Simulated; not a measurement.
# Mo2Sb4, PBE with spin-orbit coupling: a self-consistent calculation at fixed positions

Program: an electronic-structure code (development build), plane waves with its own PAW datasets. The cell is a known structure type with other elements put in, then strained and with its atoms displaced. It was generated, and needn't be a real material.

## Input

Lengths are in Å, energies in eV and positions fractional. Keys for the starting density, mixing and convergence are left out.

```yaml
crystal:
  lattice:
    - [-2.801153, 3.081996, 2.730229]
    - [2.84511, -3.125943, 2.832989]
    - [2.899135, 3.223925, -2.781603]
  atoms:
    - { symbol: Mo, position: [0.274707, 0.24834, 0.083576] }
    - { symbol: Mo, position: [0.778086, 0.767603, 0.009309] }
    - { symbol: Sb, position: [0.661402, 0.085981, 0.772448] }
    - { symbol: Sb, position: [0.213079, 0.382502, 0.546802] }
    - { symbol: Sb, position: [0.275339, 0.823395, 0.139949] }
    - { symbol: Sb, position: [0.855543, 0.663427, 0.505375] }
kpoints:
  mp_grid: { grid: [4, 5, 4], shift: [0.5, 0.0, 0.5] }
magnetization:
  noncollinear: true
  spin_orbit: true
scf:
  occupations: { method: fermi_dirac }
hamiltonian:
  pseudopotentials: { kind: paw_fr }
  xc: pbe
basis:
  ecutwfc: 420
```

## Result

- Free energy: -35853.3149 eV per cell, -5975.5525 eV per atom (its zero depends on the PAW datasets)
- Energy extrapolated to zero smearing: -35853.2647 eV per cell
- Valence electrons: 88
- k-points at the start of the run: 40
- Spin: spinor wavefunctions, with every site's spin moment under 0.01 μB

Electrons near each atom are the smooth valence density's integral over a sphere (radii in Å: Mo 1.40, Sb 1.40). The spheres may overlap, only waves up to 11 Å⁻¹ are summed, and the values aren't ionic charges.

| Atom | Electrons |
|---|---|
| Mo 1 | 13.62 |
| Mo 2 | 13.58 |
| Sb 3 | 13.53 |
| Sb 4 | 13.73 |
| Sb 5 | 13.95 |
| Sb 6 | 13.63 |

Long-wave Fourier components of the smooth valence density, as its integral over the cell times exp(-iG·r), in electrons:

| h k l | d, Å | Re | Im |
|---|---|---|---|
| 0 0 1 | 4.315 | 6.10 | 0.25 |
| 0 1 -1 | 4.205 | 8.82 | 1.60 |
| 1 -1 0 | 4.177 | 9.11 | -1.30 |
| 1 0 0 | 4.137 | 1.97 | -3.62 |
| 0 1 0 | 4.030 | 1.72 | 6.04 |
| 1 0 -1 | 3.961 | 8.47 | 0.04 |
| 1 -1 1 | 3.151 | -8.21 | -6.51 |
| 1 -1 -1 | 2.871 | 8.95 | 2.24 |
| 1 1 -1 | 2.781 | 18.7 | -0.87 |
| 0 1 -2 | 2.508 | -15.1 | 6.17 |
| 1 0 1 | 2.496 | -20.2 | -3.91 |
| 1 -2 1 | 2.469 | 19.0 | -2.89 |
| 2 -1 0 | 2.426 | 13.1 | -4.12 |
| 0 1 1 | 2.397 | 19.7 | 4.75 |

This state isn't known to be the ground state.
